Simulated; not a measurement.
# YNb6Sn6, RPBE: a self-consistent calculation at fixed positions

Program: an electronic-structure code (development build), plane waves with its own PAW datasets. The cell is strained, with displaced atoms. It was generated, and needn't be a real material.

## Input

Lengths are in Å, energies in eV and positions fractional. Keys for the starting density, mixing and convergence are left out.

```yaml
crystal:
  lattice:
    - [2.853598, 5.047337, -0.060698]
    - [-2.825598, 5.031171, -0.042027]
    - [-0.030851, -0.097994, 9.609416]
  atoms:
    - { symbol: "Y", position: [0.991305, 0.991308, 0.500819] }
    - { symbol: Nb, position: [0.458999, 0.51784, 0.240058] }
    - { symbol: Nb, position: [0.485323, 0.012713, 0.256255] }
    - { symbol: Nb, position: [0.961063, 0.544161, 0.274978] }
    - { symbol: Nb, position: [0.996586, 0.511805, 0.754892] }
    - { symbol: Nb, position: [0.53161, 0.997745, 0.746187] }
    - { symbol: Nb, position: [0.463178, 0.493233, 0.724603] }
    - { symbol: Sn, position: [0.019019, 0.97249, 0.157085] }
    - { symbol: Sn, position: [0.980272, 0.039096, 0.819488] }
    - { symbol: Sn, position: [0.63165, 0.715552, 0.987259] }
    - { symbol: Sn, position: [0.309955, 0.36256, 0.00656] }
    - { symbol: Sn, position: [0.698507, 0.646517, 0.521176] }
    - { symbol: Sn, position: [0.306368, 0.337557, 0.485065] }
kpoints:
  mp_grid: { grid: [4, 4, 2], shift: [0.0, 0.5, 0.5] }
magnetization:
  spin_polarized: false
scf:
  occupations: { method: fermi_dirac }
  lower_state_search: "off"
hamiltonian:
  pseudopotentials: { kind: paw }
  xc: rpbe
basis:
  ecutwfc: 420
```

## Result

- Free energy: -67407.9527 eV per cell, -5185.2271 eV per atom (its zero depends on the PAW datasets)
- Energy extrapolated to zero smearing: -67407.8452 eV per cell
- Valence electrons: 173
- k-points at the start of the run: 16
- Spin: not polarised

Electrons near each atom are the smooth valence density's integral over a sphere (radii in Å: Y 1.40, Nb 1.40, Sn 1.40). The spheres may overlap, only waves up to 11 Å⁻¹ are summed, and the values aren't ionic charges.

| Atom | Electrons |
|---|---|
| Y 1 | 8.85 |
| Nb 2 | 11.45 |
| Nb 3 | 11.43 |
| Nb 4 | 11.50 |
| Nb 5 | 11.56 |
| Nb 6 | 11.52 |
| Nb 7 | 11.47 |
| Sn 8 | 12.36 |
| Sn 9 | 12.40 |
| Sn 10 | 12.35 |
| Sn 11 | 12.39 |
| Sn 12 | 12.60 |
| Sn 13 | 12.62 |

Long-wave Fourier components of the smooth valence density, as its integral over the cell times exp(-iG·r), in electrons:

| h k l | d, Å | Re | Im |
|---|---|---|---|
| 0 0 1 | 9.608 | -0.62 | 2.04 |
| 1 1 0 | 5.038 | -15.1 | 7.29 |
| 1 0 0 | 4.959 | -8.39 | -2.70 |
| 0 1 0 | 4.936 | -12.0 | 4.97 |
| 0 0 2 | 4.804 | -18.6 | -2.13 |
| 1 1 -1 | 4.500 | 3.81 | -0.33 |
| 1 0 -1 | 4.435 | 5.62 | -3.71 |
| 1 1 1 | 4.425 | 6.69 | -0.41 |
| 0 1 -1 | 4.398 | 3.69 | 2.10 |
| 0 1 1 | 4.383 | 10.0 | 2.17 |
| 1 0 1 | 4.379 | -7.35 | -1.99 |
| 1 1 -2 | 3.513 | -7.93 | 4.74 |
| 1 0 -2 | 3.478 | -2.44 | -5.02 |
| 0 1 -2 | 3.450 | -10.4 | -0.39 |

This state isn't known to be the ground state.
